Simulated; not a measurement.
# MoSi2, r2SCAN: a self-consistent calculation at fixed positions

Program: an electronic-structure code (development build), plane waves with its own PAW datasets. The cell is a known structure type with other elements put in, then strained and with its atoms displaced. It was generated, and needn't be a real material.

## Input

Lengths are in Å, energies in eV and positions fractional. Keys for the starting density, mixing and convergence are left out.

```yaml
crystal:
  lattice:
    - [0.051692, 3.173983, -0.062532]
    - [3.351752, 0.051692, -0.044552]
    - [1.756372, 1.689542, -4.025038]
  atoms:
    - { symbol: Mo, position: [0.99765, 0.00194, 0.002941] }
    - { symbol: Si, position: [0.212608, 0.240696, 0.40178] }
    - { symbol: Si, position: [0.661962, 0.632077, 0.677265] }
kpoints:
  mp_grid: { grid: [6, 6, 5], shift: [0.5, 0.5, 0.0] }
magnetization:
  spin_polarized: false
scf:
  occupations: { method: cold, width: 0.0122 }
  lower_state_search: "off"
hamiltonian:
  pseudopotentials: { kind: paw }
  xc: r2scan
basis:
  ecutwfc: 500
```

## Result

- Free energy: -6246.1970 eV per cell, -2082.0657 eV per atom (its zero depends on the PAW datasets)
- Energy extrapolated to zero smearing: -6246.1970 eV per cell
- Valence electrons: 22
- k-points at the start of the run: 90
- Spin: not polarised

Electrons near each atom are the smooth valence density's integral over a sphere (radii in Å: Mo 1.40, Si 1.40). The spheres may overlap, only waves up to 11 Å⁻¹ are summed, and the values aren't ionic charges.

| Atom | Electrons |
|---|---|
| Mo 1 | 12.89 |
| Si 2 | 3.76 |
| Si 3 | 3.84 |

Long-wave Fourier components of the smooth valence density, as its integral over the cell times exp(-iG·r), in electrons:

| h k l | d, Å | Re | Im |
|---|---|---|---|
| 0 0 1 | 3.968 | 7.39 | 0.48 |
| 0 1 1 | 3.115 | 6.90 | -0.46 |
| 0 1 0 | 3.058 | 7.24 | -0.42 |
| 1 0 1 | 2.984 | 6.34 | -0.24 |
| 1 0 0 | 2.906 | 7.23 | -0.02 |
| 1 1 1 | 2.339 | 6.14 | 0.24 |
| 1 -1 0 | 2.268 | 5.87 | 0.14 |
| 0 1 2 | 2.103 | 4.82 | -0.23 |
| 1 0 2 | 2.071 | 4.66 | -0.10 |
| 1 1 2 | 2.058 | 4.50 | -0.12 |
| 0 1 -1 | 2.050 | 4.44 | 0.08 |
| 1 0 -1 | 1.994 | 4.13 | 0.14 |
| 0 0 2 | 1.984 | 4.10 | -0.18 |
| 1 -1 1 | 1.978 | 4.20 | 0.06 |

This state isn't known to be the ground state.
